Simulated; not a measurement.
# Tl2F8Au2, a composed functional: a self-consistent calculation at fixed positions

Program: an electronic-structure code (development build), plane waves with its own PAW datasets. The cell is a known structure type with other elements put in, at an estimated volume. It was generated, and needn't be a real material.

## Input

Lengths are in Å, energies in eV and positions fractional. Keys for the starting density, mixing and convergence are left out.

```yaml
crystal:
  lattice:
    - [0.0, 6.046531, 0.0]
    - [6.046531, 0.0, 0.0]
    - [3.023266, 3.023266, -5.646971]
  atoms:
    - { symbol: Tl, position: [0.25, 0.25, 0.5] }
    - { symbol: Tl, position: [0.75, 0.75, 0.5] }
    - { symbol: F, position: [0.5478, 0.0478, 0.2392] }
    - { symbol: F, position: [0.0478, 0.213, 0.2392] }
    - { symbol: F, position: [0.213, 0.713, 0.2392] }
    - { symbol: F, position: [0.713, 0.5478, 0.2392] }
    - { symbol: F, position: [0.9522, 0.787, 0.7608] }
    - { symbol: F, position: [0.4522, 0.9522, 0.7608] }
    - { symbol: F, position: [0.287, 0.4522, 0.7608] }
    - { symbol: F, position: [0.787, 0.287, 0.7608] }
    - { symbol: Au, position: [0.5, 0.0, 0.0] }
    - { symbol: Au, position: [0.0, 0.5, 0.0] }
kpoints:
  mp_grid: { grid: [4, 4, 3], shift: [0.5, 0.5, 0.5] }
magnetization:
  spin_polarized: false
scf:
  occupations: { method: fermi_dirac }
  lower_state_search: "off"
hamiltonian:
  pseudopotentials: { kind: paw }
  xc: { exchange: rpw86, correlation: vwn5 }
basis:
  ecutwfc: 420
```

## Result

- Free energy: -56486.5381 eV per cell, -4707.2115 eV per atom (its zero depends on the PAW datasets)
- Energy extrapolated to zero smearing: -56486.5327 eV per cell
- Valence electrons: 120
- k-points at the start of the run: 16
- Spin: not polarised

Electrons near each atom are the smooth valence density's integral over a sphere (radii in Å: Tl 1.40, F 0.96, Au 1.40). The spheres may overlap, only waves up to 11 Å⁻¹ are summed, and the values aren't ionic charges.

| Atom | Electrons |
|---|---|
| Tl 1 | 11.12 |
| Tl 2 | 11.12 |
| F 3 | 6.69 |
| F 4 | 6.69 |
| F 5 | 6.69 |
| F 6 | 6.69 |
| F 7 | 6.69 |
| F 8 | 6.69 |
| F 9 | 6.69 |
| F 10 | 6.69 |
| Au 11 | 18.02 |
| Au 12 | 18.02 |

Long-wave Fourier components of the smooth valence density, as its integral over the cell times exp(-iG·r), in electrons:

| h k l | d, Å | Re | Im |
|---|---|---|---|
| 0 0 1 | 5.647 | 14.7 | 0.00 |
| 1 1 1 | 4.276 | -22.8 | 0.00 |
| 1 -1 0 | 4.276 | -22.8 | 0.00 |
| 1 1 0 | 3.409 | -41.7 | 0.00 |
| 1 1 2 | 3.409 | -41.7 | 0.00 |
| 1 -1 1 | 3.409 | -41.7 | 0.00 |
| 1 -1 -1 | 3.409 | -41.7 | 0.00 |
| 0 2 1 | 3.023 | 14.8 | 0.00 |
| 2 0 1 | 3.023 | 14.8 | 0.00 |
| 0 0 2 | 2.824 | -6.92 | 0.00 |
| 0 2 0 | 2.665 | 6.90 | 0.00 |
| 2 0 2 | 2.665 | 6.90 | 0.00 |
| 0 2 2 | 2.665 | 6.90 | 0.00 |
| 2 0 0 | 2.665 | 6.90 | 0.00 |

This state isn't known to be the ground state.
